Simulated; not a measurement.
# Ta2Br6, r2SCAN: a self-consistent calculation at fixed positions

Program: an electronic-structure code (development build), plane waves with its own PAW datasets. The cell is a known structure type with other elements put in, then strained and with its atoms displaced. It was generated, and needn't be a real material.

## Input

Lengths are in Å, energies in eV and positions fractional. Keys for the starting density, mixing and convergence are left out.

```yaml
crystal:
  lattice:
    - [3.788444, 6.551396, 0.013416]
    - [-3.726992, 6.515917, 0.02817]
    - [-0.008373, 0.013626, 4.217475]
  atoms:
    - { symbol: Ta, position: [0.269814, 0.35869, 0.262169] }
    - { symbol: Ta, position: [0.68561, 0.642706, 0.732879] }
    - { symbol: Br, position: [0.37279, 0.899861, 0.184972] }
    - { symbol: Br, position: [0.137107, 0.283928, 0.750808] }
    - { symbol: Br, position: [0.672146, 0.419309, 0.217541] }
    - { symbol: Br, position: [0.638788, 0.129934, 0.751873] }
    - { symbol: Br, position: [0.867471, 0.700593, 0.332673] }
    - { symbol: Br, position: [0.32522, 0.633126, 0.767215] }
kpoints:
  mp_grid: { grid: [3, 3, 4], shift: [0.0, 0.0, 0.5] }
magnetization:
  spin_polarized: false
scf:
  occupations: { method: fermi_dirac }
  lower_state_search: "off"
hamiltonian:
  pseudopotentials: { kind: paw }
  xc: r2scan
basis:
  ecutwfc: 500
```

## Result

- Free energy: -36645.1622 eV per cell, -4580.6453 eV per atom (its zero depends on the PAW datasets)
- Energy extrapolated to zero smearing: -36645.0055 eV per cell
- Valence electrons: 68
- k-points at the start of the run: 18
- Spin: not polarised

Electrons near each atom are the smooth valence density's integral over a sphere (radii in Å: Ta 1.40, Br 1.40). The spheres may overlap, only waves up to 11 Å⁻¹ are summed, and the values aren't ionic charges.

| Atom | Electrons |
|---|---|
| Ta 1 | 10.89 |
| Ta 2 | 10.99 |
| Br 3 | 6.10 |
| Br 4 | 6.28 |
| Br 5 | 6.18 |
| Br 6 | 6.06 |
| Br 7 | 6.30 |
| Br 8 | 6.14 |

Long-wave Fourier components of the smooth valence density, as its integral over the cell times exp(-iG·r), in electrons:

| h k l | d, Å | Re | Im |
|---|---|---|---|
| 1 0 0 | 6.541 | -11.1 | -0.61 |
| 1 1 0 | 6.533 | -12.6 | -3.67 |
| 0 1 0 | 6.488 | -16.8 | 0.50 |
| 0 0 1 | 4.217 | -0.66 | 1.03 |
| 2 1 0 | 3.784 | 0.99 | 5.01 |
| 1 -1 0 | 3.758 | 9.55 | 1.20 |
| 1 2 0 | 3.753 | 12.2 | 3.46 |
| 1 1 1 | 3.554 | 8.43 | 0.68 |
| 0 1 1 | 3.547 | -3.27 | -0.40 |
| 1 0 -1 | 3.545 | 5.84 | -0.38 |
| 1 0 1 | 3.544 | -10.7 | -4.15 |
| 1 1 -1 | 3.533 | -1.87 | -5.01 |
| 0 1 -1 | 3.525 | 6.79 | -2.02 |
| 2 0 0 | 3.271 | -17.1 | -3.53 |

This state isn't known to be the ground state.
